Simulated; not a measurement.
# Cu2Se2Br6, PBE: a self-consistent calculation at fixed positions

Program: an electronic-structure code (development build), plane waves with its own PAW datasets. The cell is a known structure type with other elements put in, at an estimated volume. It was generated, and needn't be a real material.

## Input

Lengths are in Å, energies in eV and positions fractional. Keys for the starting density, mixing and convergence are left out.

```yaml
crystal:
  lattice:
    - [3.519937, 6.096707, 0.0]
    - [-3.519937, 6.096707, 0.0]
    - [0.0, 0.0, 6.013144]
  atoms:
    - { symbol: Cu, position: [0.0, 0.0, 0.0] }
    - { symbol: Cu, position: [0.0, 0.0, 0.5] }
    - { symbol: Se, position: [0.3333, 0.3334, 0.75] }
    - { symbol: Se, position: [0.6666, 0.6667, 0.25] }
    - { symbol: Br, position: [0.157, 0.686, 0.25] }
    - { symbol: Br, position: [0.314, 0.843, 0.75] }
    - { symbol: Br, position: [0.157, 0.157, 0.25] }
    - { symbol: Br, position: [0.843, 0.314, 0.75] }
    - { symbol: Br, position: [0.686, 0.157, 0.25] }
    - { symbol: Br, position: [0.843, 0.843, 0.75] }
kpoints:
  mp_grid: { grid: [3, 3, 3], shift: [0.0, 0.0, 0.0] }
magnetization:
  spin_polarized: false
scf:
  occupations: { method: fermi_dirac }
  lower_state_search: "off"
hamiltonian:
  pseudopotentials: { kind: paw }
  xc: pbe
basis:
  ecutwfc: 420
```

## Result

- Free energy: -40884.3627 eV per cell, -4088.4363 eV per atom (its zero depends on the PAW datasets)
- Energy extrapolated to zero smearing: -40884.1400 eV per cell
- Valence electrons: 112
- k-points at the start of the run: 8
- Spin: not polarised

Electrons near each atom are the smooth valence density's integral over a sphere (radii in Å: Cu 1.40, Se 1.40, Br 1.40). The spheres may overlap, only waves up to 11 Å⁻¹ are summed, and the values aren't ionic charges.

| Atom | Electrons |
|---|---|
| Cu 1 | 18.78 |
| Cu 2 | 18.78 |
| Se 3 | 14.46 |
| Se 4 | 14.46 |
| Br 5 | 6.04 |
| Br 6 | 6.04 |
| Br 7 | 6.04 |
| Br 8 | 6.04 |
| Br 9 | 6.04 |
| Br 10 | 6.04 |

Long-wave Fourier components of the smooth valence density, as its integral over the cell times exp(-iG·r), in electrons:

| h k l | d, Å | Re | Im |
|---|---|---|---|
| 0 1 0 | 6.097 | 28.8 | 0.00 |
| 1 0 0 | 6.097 | 28.8 | 0.00 |
| 1 1 0 | 6.097 | 28.8 | 0.00 |
| 0 1 1 | 4.281 | 15.7 | -0.01 |
| 0 1 -1 | 4.281 | -15.7 | 0.01 |
| 1 0 1 | 4.281 | 15.7 | 0.01 |
| 1 0 -1 | 4.281 | -15.7 | -0.01 |
| 1 1 1 | 4.281 | -15.7 | 0.00 |
| 1 1 -1 | 4.281 | 15.7 | 0.00 |
| 1 -1 0 | 3.520 | 47.3 | 0.01 |
| 1 2 0 | 3.520 | 47.3 | -0.01 |
| 2 1 0 | 3.520 | 47.3 | 0.01 |
| 0 2 0 | 3.048 | 9.77 | 0.01 |
| 2 0 0 | 3.048 | 9.77 | -0.01 |

This state isn't known to be the ground state.
